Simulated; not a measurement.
# Ga4Cl4Te4, PBE: a self-consistent calculation at fixed positions

Program: an electronic-structure code (development build), plane waves with its own PAW datasets. The cell matches entry 7221395 of the Crystallography Open Database, at 1.029 times its volume per atom.

## Input

Lengths are in Å, energies in eV and positions fractional. Keys for the starting density, mixing and convergence are left out.

```yaml
crystal:
  lattice:
    - [5.907964, 0.0, 0.0]
    - [0.0, 14.604343, 0.0]
    - [0.0, 0.0, 4.121037]
  atoms:
    - { symbol: Ga, position: [0.0208, 0.3135, 0.0] }
    - { symbol: Ga, position: [0.9792, 0.6865, 0.0] }
    - { symbol: Ga, position: [0.5208, 0.1865, 0.5] }
    - { symbol: Ga, position: [0.4792, 0.8135, 0.5] }
    - { symbol: Cl, position: [0.2636, 0.428, 0.0] }
    - { symbol: Cl, position: [0.7364, 0.572, 0.0] }
    - { symbol: Cl, position: [0.7636, 0.072, 0.5] }
    - { symbol: Cl, position: [0.2364, 0.928, 0.5] }
    - { symbol: Te, position: [0.245, 0.1563, 0.0] }
    - { symbol: Te, position: [0.755, 0.8437, 0.0] }
    - { symbol: Te, position: [0.745, 0.3437, 0.5] }
    - { symbol: Te, position: [0.255, 0.6563, 0.5] }
kpoints:
  mp_grid: { grid: [3, 2, 5], shift: [0.0, 0.0, 0.5] }
magnetization:
  spin_polarized: false
scf:
  occupations: { method: fermi_dirac }
  lower_state_search: "off"
hamiltonian:
  pseudopotentials: { kind: paw }
  xc: pbe
basis:
  ecutwfc: 420
```

## Result

- Free energy: -47378.5256 eV per cell, -3948.2105 eV per atom (its zero depends on the PAW datasets)
- Energy extrapolated to zero smearing: -47378.5256 eV per cell
- Valence electrons: 144
- k-points at the start of the run: 12
- Spin: not polarised

Electrons near each atom are the smooth valence density's integral over a sphere (radii in Å: Ga 1.40, Cl 1.28, Te 1.40). The spheres may overlap, only waves up to 11 Å⁻¹ are summed, and the values aren't ionic charges.

| Atom | Electrons |
|---|---|
| Ga 1 | 12.11 |
| Ga 2 | 12.11 |
| Ga 3 | 12.11 |
| Ga 4 | 12.11 |
| Cl 5 | 6.22 |
| Cl 6 | 6.22 |
| Cl 7 | 6.22 |
| Cl 8 | 6.22 |
| Te 9 | 14.13 |
| Te 10 | 14.13 |
| Te 11 | 14.13 |
| Te 12 | 14.13 |

Long-wave Fourier components of the smooth valence density, as its integral over the cell times exp(-iG·r), in electrons:

| h k l | d, Å | Re | Im |
|---|---|---|---|
| 0 2 0 | 7.302 | -39.8 | 0.00 |
| 1 1 0 | 5.477 | -14.7 | 0.00 |
| 1 -1 0 | 5.477 | -14.7 | 0.00 |
| 1 2 0 | 4.593 | -25.1 | 0.00 |
| 1 -2 0 | 4.593 | 25.1 | 0.00 |
| 0 1 1 | 3.966 | -7.40 | 0.00 |
| 0 1 -1 | 3.966 | -7.40 | 0.00 |
| 1 3 0 | 3.757 | 35.9 | 0.00 |
| 1 -3 0 | 3.757 | 35.9 | 0.00 |
| 0 4 0 | 3.651 | -35.8 | 0.00 |
| 1 0 1 | 3.380 | 38.0 | 0.00 |
| 1 0 -1 | 3.380 | 38.0 | 0.00 |
| 1 1 1 | 3.293 | -45.2 | 0.00 |
| 1 1 -1 | 3.293 | -45.2 | 0.00 |

This state isn't known to be the ground state.
